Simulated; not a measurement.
# Rb2B2H7, PBE: a self-consistent calculation at fixed positions

Program: an electronic-structure code (development build), plane waves with its own PAW datasets. The cell is a crystal's, with a point defect. It was generated, and needn't be a real material.

## Input

Lengths are in Å, energies in eV and positions fractional. Keys for the starting density, mixing and convergence are left out.

```yaml
crystal:
  lattice:
    - [-0.023222, 5.047446, 0.065814]
    - [4.990807, -0.023222, -0.069844]
    - [2.538321, 2.46073, -3.999929]
  atoms:
    - { symbol: Rb, position: [0.242925, 0.228791, 0.528834] }
    - { symbol: Rb, position: [0.756863, 0.761822, 0.469882] }
    - { symbol: B, position: [0.50094, 0.991842, 0.997] }
    - { symbol: B, position: [0.999964, 0.493631, 0.002508] }
    - { symbol: H, position: [0.452867, 0.210936, 0.836391] }
    - { symbol: H, position: [0.80435, 0.300618, 0.146519] }
    - { symbol: H, position: [0.69826, 0.937623, 0.850356] }
    - { symbol: H, position: [0.046286, 0.546877, 0.161308] }
    - { symbol: H, position: [0.541214, 0.05559, 0.151711] }
    - { symbol: H, position: [0.194816, 0.452267, 0.848106] }
    - { symbol: H, position: [0.293663, 0.793318, 0.157357] }
kpoints:
  mp_grid: { grid: [4, 4, 5], shift: [0.5, 0.0, 0.5] }
magnetization:
  spin_polarized: false
scf:
  occupations: { method: gaussian, width: 0.0119 }
  lower_state_search: "off"
hamiltonian:
  pseudopotentials: { kind: paw }
  xc: pbe
basis:
  ecutwfc: 420
```

## Result

- Free energy: -6955.6841 eV per cell, -632.3349 eV per atom (its zero depends on the PAW datasets)
- Energy extrapolated to zero smearing: -6955.6840 eV per cell
- Valence electrons: 31
- k-points at the start of the run: 40
- Spin: not polarised

Electrons near each atom are the smooth valence density's integral over a sphere (radii in Å: Rb 1.40, B 1.15, H 0.66). The spheres may overlap, only waves up to 11 Å⁻¹ are summed, and the values aren't ionic charges.

| Atom | Electrons |
|---|---|
| Rb 1 | 7.56 |
| Rb 2 | 7.57 |
| B 3 | 4.21 |
| B 4 | 3.81 |
| H 5 | 0.87 |
| H 6 | 0.95 |
| H 7 | 0.89 |
| H 8 | 0.88 |
| H 9 | 0.89 |
| H 10 | 0.92 |
| H 11 | 0.91 |

Long-wave Fourier components of the smooth valence density, as its integral over the cell times exp(-iG·r), in electrons:

| h k l | d, Å | Re | Im |
|---|---|---|---|
| 1 0 0 | 4.317 | -0.26 | -0.27 |
| 0 1 1 | 4.285 | 1.74 | -0.12 |
| 1 0 1 | 4.218 | 1.34 | -0.85 |
| 0 1 0 | 4.181 | 1.36 | -0.70 |
| 0 0 1 | 3.996 | -3.50 | -0.72 |
| 1 -1 0 | 3.563 | 3.19 | 0.62 |
| 1 1 1 | 3.533 | 3.91 | 0.08 |
| 1 -1 -1 | 2.711 | -10.7 | -1.50 |
| 1 1 2 | 2.648 | -10.2 | -2.10 |
| 1 1 0 | 2.645 | -10.4 | 1.25 |
| 1 -1 1 | 2.611 | -11.0 | 2.91 |
| 2 0 1 | 2.523 | 8.78 | -0.62 |
| 0 2 1 | 2.495 | 8.31 | 1.27 |
| 1 0 -1 | 2.381 | -1.76 | 0.53 |

This state isn't known to be the ground state.
